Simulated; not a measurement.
# CdPdNa3As2, PBE: a self-consistent calculation at fixed positions

Program: an electronic-structure code (development build), plane waves with its own PAW datasets. The cell is a crystal's, with a point defect. It was generated, and needn't be a real material.

## Input

Lengths are in Å, energies in eV and positions fractional. Keys for the starting density, mixing and convergence are left out.

```yaml
crystal:
  lattice:
    - [2.810127, 4.791316, -0.048437]
    - [-2.856931, 4.818338, 0.034368]
    - [-2.972434, 1.602256, 8.998894]
  atoms:
    - { symbol: Cd, position: [0.01915, 0.999476, 0.011766] }
    - { symbol: Pd, position: [0.342951, 0.251883, 0.149223] }
    - { symbol: Na, position: [0.589649, 0.775183, 0.82831] }
    - { symbol: As, position: [0.112529, 0.805596, 0.256441] }
    - { symbol: As, position: [0.884943, 0.195953, 0.713556] }
    - { symbol: Na, position: [0.208593, 0.612441, 0.605601] }
    - { symbol: Na, position: [0.772201, 0.399768, 0.379047] }
kpoints:
  mp_grid: { grid: [4, 4, 2], shift: [0.0, 0.0, 0.5] }
magnetization:
  spin_polarized: false
scf:
  occupations: { method: fermi_dirac }
  lower_state_search: "off"
hamiltonian:
  pseudopotentials: { kind: paw }
  xc: pbe
basis:
  ecutwfc: 420
```

## Result

- Free energy: -29397.9756 eV per cell, -4199.7108 eV per atom (its zero depends on the PAW datasets)
- Energy extrapolated to zero smearing: -29397.9142 eV per cell
- Valence electrons: 95
- k-points at the start of the run: 16
- Spin: not polarised

Electrons near each atom are the smooth valence density's integral over a sphere (radii in Å: Cd 1.40, Pd 1.40, Na 1.40, As 1.40). The spheres may overlap, only waves up to 11 Å⁻¹ are summed, and the values aren't ionic charges.

| Atom | Electrons |
|---|---|
| Cd 1 | 18.93 |
| Pd 2 | 16.90 |
| Na 3 | 8.13 |
| As 4 | 14.06 |
| As 5 | 13.85 |
| Na 6 | 8.16 |
| Na 7 | 8.15 |

Long-wave Fourier components of the smooth valence density, as its integral over the cell times exp(-iG·r), in electrons:

| h k l | d, Å | Re | Im |
|---|---|---|---|
| 0 0 1 | 8.957 | 16.3 | -8.62 |
| 0 1 1 | 4.842 | 23.8 | -3.30 |
| 1 0 0 | 4.760 | 24.0 | -10.1 |
| 1 1 0 | 4.732 | 28.1 | 0.95 |
| 1 0 -1 | 4.609 | 24.0 | -8.58 |
| 0 1 0 | 4.569 | 14.1 | -6.98 |
| 1 1 1 | 4.520 | 13.4 | 4.57 |
| 0 0 2 | 4.479 | -13.8 | -14.5 |
| 0 1 2 | 4.005 | -10.6 | -2.96 |
| 1 1 -1 | 3.914 | -15.1 | -2.49 |
| 1 0 1 | 3.888 | -15.2 | -8.20 |
| 1 0 -2 | 3.653 | 28.4 | 2.78 |
| 0 1 -1 | 3.579 | 24.3 | -3.53 |
| 1 1 2 | 3.576 | 23.6 | 0.81 |

This state isn't known to be the ground state.
